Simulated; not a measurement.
# Bi3Mo3, a composed functional: a self-consistent calculation at fixed positions

Program: an electronic-structure code (development build), plane waves with its own PAW datasets. The cell is a known structure type with other elements put in, at an estimated volume. It was generated, and needn't be a real material.

## Input

Lengths are in Å, energies in eV and positions fractional. Keys for the starting density, mixing and convergence are left out.

```yaml
crystal:
  lattice:
    - [2.81971094, 4.88388103, 0.0]
    - [-2.81971094, 4.88388103, 0.0]
    - [0.0, 0.0, 4.66749048]
  atoms:
    - { symbol: Bi, position: [0.5, 0.5, 0.0] }
    - { symbol: Bi, position: [0.5, 0.0, 0.0] }
    - { symbol: Bi, position: [0.0, 0.5, 0.0] }
    - { symbol: Mo, position: [0.0, 0.0, 0.0] }
    - { symbol: Mo, position: [0.3333, 0.3334, 0.5] }
    - { symbol: Mo, position: [0.6666, 0.6667, 0.5] }
kpoints:
  mp_grid: { grid: [4, 4, 4], shift: [0.0, 0.0, 0.0] }
magnetization:
  spin_polarized: false
scf:
  occupations: { method: fermi_dirac }
  lower_state_search: "off"
hamiltonian:
  pseudopotentials: { kind: paw }
  xc: { exchange: { rpw86: 0.51, rpbe: 0.49 }, correlation: lda }
basis:
  ecutwfc: 420
```

## Result

- Free energy: -52704.1755 eV per cell, -8784.0293 eV per atom (its zero depends on the PAW datasets)
- Energy extrapolated to zero smearing: -52704.0252 eV per cell
- Valence electrons: 87
- k-points at the start of the run: 21
- Spin: not polarised

Electrons near each atom are the smooth valence density's integral over a sphere (radii in Å: Bi 1.40, Mo 1.40). The spheres may overlap, only waves up to 11 Å⁻¹ are summed, and the values aren't ionic charges.

| Atom | Electrons |
|---|---|
| Bi 1 | 13.38 |
| Bi 2 | 13.38 |
| Bi 3 | 13.38 |
| Mo 4 | 12.72 |
| Mo 5 | 12.69 |
| Mo 6 | 12.69 |

Long-wave Fourier components of the smooth valence density, as its integral over the cell times exp(-iG·r), in electrons:

| h k l | d, Å | Re | Im |
|---|---|---|---|
| 0 1 0 | 4.884 | -11.4 | 0.00 |
| 1 0 0 | 4.884 | -11.4 | 0.00 |
| 1 1 0 | 4.884 | -11.4 | 0.00 |
| 0 0 1 | 4.668 | 22.7 | 0.00 |
| 0 1 1 | 3.374 | 8.51 | 0.00 |
| 0 1 -1 | 3.374 | 8.51 | 0.00 |
| 1 0 1 | 3.374 | 8.51 | 0.00 |
| 1 0 -1 | 3.374 | 8.51 | 0.00 |
| 1 1 1 | 3.374 | 8.51 | 0.00 |
| 1 1 -1 | 3.374 | 8.51 | 0.00 |
| 1 -1 0 | 2.820 | 14.5 | 0.01 |
| 1 2 0 | 2.820 | 14.5 | 0.00 |
| 2 1 0 | 2.820 | 14.5 | 0.00 |
| 0 2 0 | 2.442 | 18.4 | 0.00 |

This state isn't known to be the ground state.
